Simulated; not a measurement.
# IrMn3N, PBEsol: a self-consistent calculation at fixed positions

Program: an electronic-structure code (development build), plane waves with its own PAW datasets. The cell is disordered. It was generated, and needn't be a real material.

## Input

Lengths are in Å, energies in eV and positions fractional. Keys for the starting density, mixing and convergence are left out.

```yaml
crystal:
  lattice:
    - [4.245774, -0.470902, 0.530969]
    - [-0.310875, 4.354131, -0.330597]
    - [-0.687215, -0.015923, 3.635696]
  atoms:
    - { symbol: Ir, position: [0.97755, 0.612926, 0.200673] }
    - { symbol: Mn, position: [0.350915, 0.869956, 0.745024] }
    - { symbol: Mn, position: [0.886951, 0.109931, 0.525707] }
    - { symbol: Mn, position: [0.410257, 0.298362, 0.252136] }
    - { symbol: "N", position: [0.632071, 0.422579, 0.775756] }
kpoints:
  mp_grid: { grid: [4, 4, 5], shift: [0.5, 0.0, 0.5] }
magnetization:
  spin_polarized: false
scf:
  occupations: { method: fermi_dirac }
  lower_state_search: "off"
hamiltonian:
  pseudopotentials: { kind: paw }
  xc: pbesol
basis:
  ecutwfc: 420
```

## Result

- Free energy: -23779.5562 eV per cell, -4755.9112 eV per atom (its zero depends on the PAW datasets)
- Energy extrapolated to zero smearing: -23779.3819 eV per cell
- Valence electrons: 67
- k-points at the start of the run: 40
- Spin: not polarised

Electrons near each atom are the smooth valence density's integral over a sphere (radii in Å: Ir 1.40, Mn 1.40, N 1.02). The spheres may overlap, only waves up to 11 Å⁻¹ are summed, and the values aren't ionic charges.

| Atom | Electrons |
|---|---|
| Ir 1 | 16.01 |
| Mn 2 | 14.47 |
| Mn 3 | 14.65 |
| Mn 4 | 14.78 |
| N 5 | 4.69 |

Long-wave Fourier components of the smooth valence density, as its integral over the cell times exp(-iG·r), in electrons:

| h k l | d, Å | Re | Im |
|---|---|---|---|
| 0 1 0 | 4.286 | 0.94 | -4.12 |
| 1 0 0 | 4.216 | 1.63 | -3.73 |
| 0 0 1 | 3.682 | -7.83 | -5.66 |
| 1 -1 0 | 3.346 | -6.97 | -9.25 |
| 0 1 -1 | 2.908 | -1.91 | -7.44 |
| 1 0 -1 | 2.883 | -5.39 | 1.84 |
| 1 1 0 | 2.752 | 4.33 | 3.88 |
| 0 1 1 | 2.691 | -18.3 | 21.9 |
| 1 0 1 | 2.675 | -3.96 | -11.8 |
| 1 -1 1 | 2.478 | -12.0 | -20.9 |
| 1 -1 -1 | 2.474 | 6.37 | -0.97 |
| 1 1 -1 | 2.318 | -31.0 | -12.2 |
| 0 2 0 | 2.143 | -3.26 | 0.25 |
| 2 0 0 | 2.108 | 7.93 | 21.8 |

This state isn't known to be the ground state.
